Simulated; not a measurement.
# Br2N2C14H8, a composed functional: a self-consistent calculation at fixed positions

Program: an electronic-structure code (development build), plane waves with its own PAW datasets. The cell is a crystal's, with a point defect. It was generated, and needn't be a real material.

## Input

Lengths are in Å, energies in eV and positions fractional. Keys for the starting density, mixing and convergence are left out.

```yaml
crystal:
  lattice:
    - [4.605303, 4.2001, 0.001448]
    - [4.513487, -4.190242, 4.000503]
    - [4.689067, -4.201037, -4.02051]
  atoms:
    - { symbol: Br, position: [0.104306, 0.763572, 0.340669] }
    - { symbol: Br, position: [0.090176, 0.262309, 0.847319] }
    - { symbol: "N", position: [0.430577, 0.816763, 0.598538] }
    - { symbol: "N", position: [0.451336, 0.313548, 0.105282] }
    - { symbol: C, position: [0.666786, 0.798308, 0.870413] }
    - { symbol: C, position: [0.661976, 0.298395, 0.359574] }
    - { symbol: C, position: [0.582155, 0.854335, 0.013391] }
    - { symbol: C, position: [0.582259, 0.369997, 0.50719] }
    - { symbol: C, position: [0.876757, 0.723831, 0.866433] }
    - { symbol: C, position: [0.87625, 0.224435, 0.359662] }
    - { symbol: H, position: [0.456382, 0.933195, 0.993393] }
    - { symbol: H, position: [0.453833, 0.431294, 0.500049] }
    - { symbol: H, position: [0.927973, 0.689008, 0.76396] }
    - { symbol: H, position: [0.932982, 0.202253, 0.241628] }
    - { symbol: H, position: [0.71374, 0.84795, 0.147394] }
    - { symbol: C, position: [0.725686, 0.357063, 0.651379] }
    - { symbol: C, position: [0.000585, 0.712301, 0.006713] }
    - { symbol: C, position: [0.007351, 0.206096, 0.510775] }
    - { symbol: C, position: [0.652533, 0.89854, 0.258161] }
    - { symbol: H, position: [0.65472, 0.399649, 0.758544] }
    - { symbol: H, position: [0.160804, 0.649167, 0.015318] }
    - { symbol: H, position: [0.165578, 0.145641, 0.516884] }
    - { symbol: C, position: [0.920001, 0.775384, 0.149779] }
    - { symbol: C, position: [0.923864, 0.273917, 0.652475] }
    - { symbol: C, position: [0.536234, 0.817179, 0.716317] }
    - { symbol: C, position: [0.526341, 0.303324, 0.225023] }
kpoints:
  mp_grid: { grid: [3, 3, 3], shift: [0.0, 0.5, 0.5] }
magnetization:
  spin_polarized: false
scf:
  occupations: { method: fermi_dirac }
  lower_state_search: "off"
hamiltonian:
  pseudopotentials: { kind: paw }
  xc: { exchange: r2scan, correlation: pbe }
basis:
  ecutwfc: 500
```

## Result

- Free energy: -9988.2124 eV per cell, -384.1620 eV per atom (its zero depends on the PAW datasets)
- Energy extrapolated to zero smearing: -9988.2123 eV per cell
- Valence electrons: 88
- k-points at the start of the run: 14
- Spin: not polarised

Electrons near each atom are the smooth valence density's integral over a sphere (radii in Å: Br 1.40, N 1.02, C 1.06, H 0.66). The spheres may overlap, only waves up to 11 Å⁻¹ are summed, and the values aren't ionic charges.

| Atom | Electrons |
|---|---|
| Br 1 | 6.27 |
| Br 2 | 6.35 |
| N 3 | 5.32 |
| N 4 | 5.70 |
| C 5 | 4.97 |
| C 6 | 4.88 |
| C 7 | 4.52 |
| C 8 | 4.78 |
| C 9 | 5.03 |
| C 10 | 4.75 |
| H 11 | 1.13 |
| H 12 | 1.19 |
| H 13 | 1.12 |
| H 14 | 1.01 |
| H 15 | 1.05 |
| C 16 | 4.83 |
| C 17 | 4.90 |
| C 18 | 4.73 |
| C 19 | 3.37 |
| H 20 | 0.95 |
| H 21 | 0.89 |
| H 22 | 0.93 |
| C 23 | 4.13 |
| C 24 | 4.72 |
| C 25 | 5.02 |
| C 26 | 5.69 |

Long-wave Fourier components of the smooth valence density, as its integral over the cell times exp(-iG·r), in electrons:

| h k l | d, Å | Re | Im |
|---|---|---|---|
| 0 0 1 | 6.789 | -1.35 | -1.06 |
| 0 1 0 | 6.682 | 0.65 | -0.48 |
| 1 0 0 | 6.206 | 0.00 | 15.5 |
| 0 1 1 | 6.200 | 0.09 | 12.1 |
| 1 0 1 | 4.728 | 0.68 | 1.31 |
| 1 1 0 | 4.637 | 0.32 | -0.87 |
| 1 1 1 | 4.602 | 0.18 | 4.58 |
| 1 -1 0 | 4.463 | -1.77 | 0.12 |
| 1 0 -1 | 4.446 | 0.79 | -2.31 |
| 1 -1 -1 | 4.198 | 21.2 | -2.87 |
| 0 1 -1 | 4.010 | 4.38 | 14.6 |
| 0 1 2 | 3.700 | -2.86 | 1.44 |
| 0 2 1 | 3.648 | -0.60 | -1.55 |
| 0 0 2 | 3.394 | -0.63 | -1.15 |

This state isn't known to be the ground state.
